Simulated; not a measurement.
# N3Ge3Ca9, a composed functional: a self-consistent calculation at fixed positions

Program: an electronic-structure code (development build), plane waves with its own PAW datasets. The cell is a slab in vacuum. It was generated, and needn't be a real material.

## Input

Lengths are in Å, energies in eV and positions fractional. Keys for the starting density, mixing and convergence are left out.

```yaml
crystal:
  lattice:
    - [4.818342, 0.0, 0.0]
    - [0.00215, 4.851722, 0.0]
    - [0.0, 0.0, 29.14163932]
  atoms:
    - { symbol: "N", position: [0.513779, 0.484511, 0.29167886] }
    - { symbol: "N", position: [0.462119, 0.513572, 0.46080956] }
    - { symbol: "N", position: [0.445486, 0.513455, 0.62557732] }
    - { symbol: Ge, position: [0.044937, 0.004821, 0.37966797] }
    - { symbol: Ge, position: [0.950438, 0.041146, 0.53966837] }
    - { symbol: Ge, position: [0.916748, 0.912491, 0.70755252] }
    - { symbol: Ca, position: [0.48328, 0.974805, 0.29445497] }
    - { symbol: Ca, position: [0.478551, 0.020508, 0.45599604] }
    - { symbol: Ca, position: [0.434804, 0.942157, 0.62126909] }
    - { symbol: Ca, position: [0.533771, 0.495147, 0.38201146] }
    - { symbol: Ca, position: [0.499966, 0.503109, 0.53913316] }
    - { symbol: Ca, position: [0.448785, 0.433079, 0.70832115] }
    - { symbol: Ca, position: [0.976962, 0.504885, 0.29515605] }
    - { symbol: Ca, position: [0.981182, 0.505025, 0.45327294] }
    - { symbol: Ca, position: [0.974884, 0.46594, 0.62659816] }
kpoints:
  mp_grid: { grid: [4, 4, 1], shift: [0.5, 0.5, 0.0] }
magnetization:
  spin_polarized: false
scf:
  occupations: { method: fermi_dirac }
  lower_state_search: "off"
hamiltonian:
  pseudopotentials: { kind: paw }
  xc: { exchange: r2scan, correlation: pbe }
efield:
  axis: 3
  dipole_correction: true
basis:
  ecutwfc: 500
```

## Result

- Free energy: -30466.0889 eV per cell, -2031.0726 eV per atom (its zero depends on the PAW datasets)
- Energy extrapolated to zero smearing: -30465.9194 eV per cell
- Valence electrons: 147
- k-points at the start of the run: 8
- Spin: not polarised

Electrons near each atom are the smooth valence density's integral over a sphere (radii in Å: N 1.02, Ge 1.40, Ca 1.40). The spheres may overlap, only waves up to 11 Å⁻¹ are summed, and the values aren't ionic charges.

| Atom | Electrons |
|---|---|
| N 1 | 4.72 |
| N 2 | 4.86 |
| N 3 | 4.84 |
| Ge 4 | 12.84 |
| Ge 5 | 12.77 |
| Ge 6 | 12.65 |
| Ca 7 | 8.47 |
| Ca 8 | 8.52 |
| Ca 9 | 8.64 |
| Ca 10 | 8.51 |
| Ca 11 | 8.52 |
| Ca 12 | 8.35 |
| Ca 13 | 8.51 |
| Ca 14 | 8.54 |
| Ca 15 | 8.54 |

Long-wave Fourier components of the smooth valence density, as its integral over the cell times exp(-iG·r), in electrons:

| h k l | d, Å | Re | Im |
|---|---|---|---|
| 0 0 1 | 29.142 | -95.2 | -0.58 |
| 0 0 2 | 14.571 | 2.34 | 1.75 |
| 0 0 3 | 9.714 | 31.8 | -2.97 |
| 0 0 4 | 7.285 | -1.56 | 3.27 |
| 0 0 5 | 5.828 | -19.5 | -2.44 |
| 0 0 6 | 4.857 | -2.23 | 0.74 |
| 0 1 0 | 4.852 | -2.56 | 1.80 |
| 1 0 0 | 4.818 | -1.77 | 1.68 |
| 0 1 1 | 4.786 | -1.99 | 4.87 |
| 0 1 -1 | 4.786 | 4.03 | -2.11 |
| 1 0 1 | 4.754 | -2.12 | 4.54 |
| 1 0 -1 | 4.754 | 3.74 | -4.13 |
| 0 1 2 | 4.603 | 3.33 | -5.35 |
| 0 1 -2 | 4.603 | -0.53 | -7.13 |

This state isn't known to be the ground state.
